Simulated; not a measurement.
# NaDy2ReO6, r2SCAN: a self-consistent calculation at fixed positions

Program: an electronic-structure code (development build), plane waves with its own PAW datasets. The cell is a known structure type with other elements put in, at an estimated volume. It was generated, and needn't be a real material.

## Input

Lengths are in Å, energies in eV and positions fractional. Keys for the starting density, mixing and convergence are left out.

```yaml
crystal:
  lattice:
    - [0.0, 3.914657, 3.914657]
    - [3.914657, 0.0, 3.914657]
    - [3.914657, 3.914657, 0.0]
  atoms:
    - { symbol: Na, position: [0.5, 0.5, 0.5] }
    - { symbol: Dy, position: [0.25, 0.25, 0.25] }
    - { symbol: Dy, position: [0.75, 0.75, 0.75] }
    - { symbol: Re, position: [0.0, 0.0, 0.0] }
    - { symbol: O, position: [0.776, 0.224, 0.224] }
    - { symbol: O, position: [0.224, 0.776, 0.224] }
    - { symbol: O, position: [0.224, 0.776, 0.776] }
    - { symbol: O, position: [0.776, 0.224, 0.776] }
    - { symbol: O, position: [0.224, 0.224, 0.776] }
    - { symbol: O, position: [0.776, 0.776, 0.224] }
kpoints:
  mp_grid: { grid: [4, 4, 4], shift: [0.0, 0.0, 0.0] }
magnetization:
  spin_polarized: false
scf:
  occupations: { method: gaussian, width: 0.0307 }
  lower_state_search: standard
hamiltonian:
  pseudopotentials: { kind: paw }
  xc: r2scan
basis:
  ecutwfc: 500
```

## Result

- Free energy: -37013.5540 eV per cell, -3701.3554 eV per atom (its zero depends on the PAW datasets)
- Energy extrapolated to zero smearing: -37013.5368 eV per cell
- Valence electrons: 100
- k-points at the start of the run: 36 (the crystal's symmetry wasn't imposed)
- Spin: not polarised

Electrons near each atom are the smooth valence density's integral over a sphere (radii in Å: Na 1.40, Dy 1.40, Re 1.40, O 0.95). The spheres may overlap, only waves up to 11 Å⁻¹ are summed, and the values aren't ionic charges.

| Atom | Electrons |
|---|---|
| Na 1 | 9.00 |
| Dy 2 | 17.72 |
| Dy 3 | 17.72 |
| Re 4 | 17.06 |
| O 5 | 5.92 |
| O 6 | 5.92 |
| O 7 | 5.92 |
| O 8 | 5.92 |
| O 9 | 5.92 |
| O 10 | 5.92 |

Long-wave Fourier components of the smooth valence density, as its integral over the cell times exp(-iG·r), in electrons:

| h k l | d, Å | Re | Im |
|---|---|---|---|
| 0 0 1 | 4.520 | 8.43 | 0.00 |
| 0 1 0 | 4.520 | 8.43 | 0.00 |
| 1 0 0 | 4.520 | 8.43 | 0.00 |
| 1 1 1 | 4.520 | 8.43 | 0.00 |
| 0 1 1 | 3.915 | -1.26 | 0.00 |
| 1 0 1 | 3.915 | -1.26 | 0.00 |
| 1 1 0 | 3.915 | -1.26 | 0.00 |
| 0 1 -1 | 2.768 | 30.1 | 0.00 |
| 1 0 -1 | 2.768 | 30.1 | 0.00 |
| 1 1 2 | 2.768 | 30.1 | 0.00 |
| 1 2 1 | 2.768 | 30.1 | 0.00 |
| 1 -1 0 | 2.768 | 30.1 | 0.00 |
| 2 1 1 | 2.768 | 30.1 | 0.00 |
| 1 1 -1 | 2.361 | -1.06 | 0.00 |

This state isn't known to be the ground state.
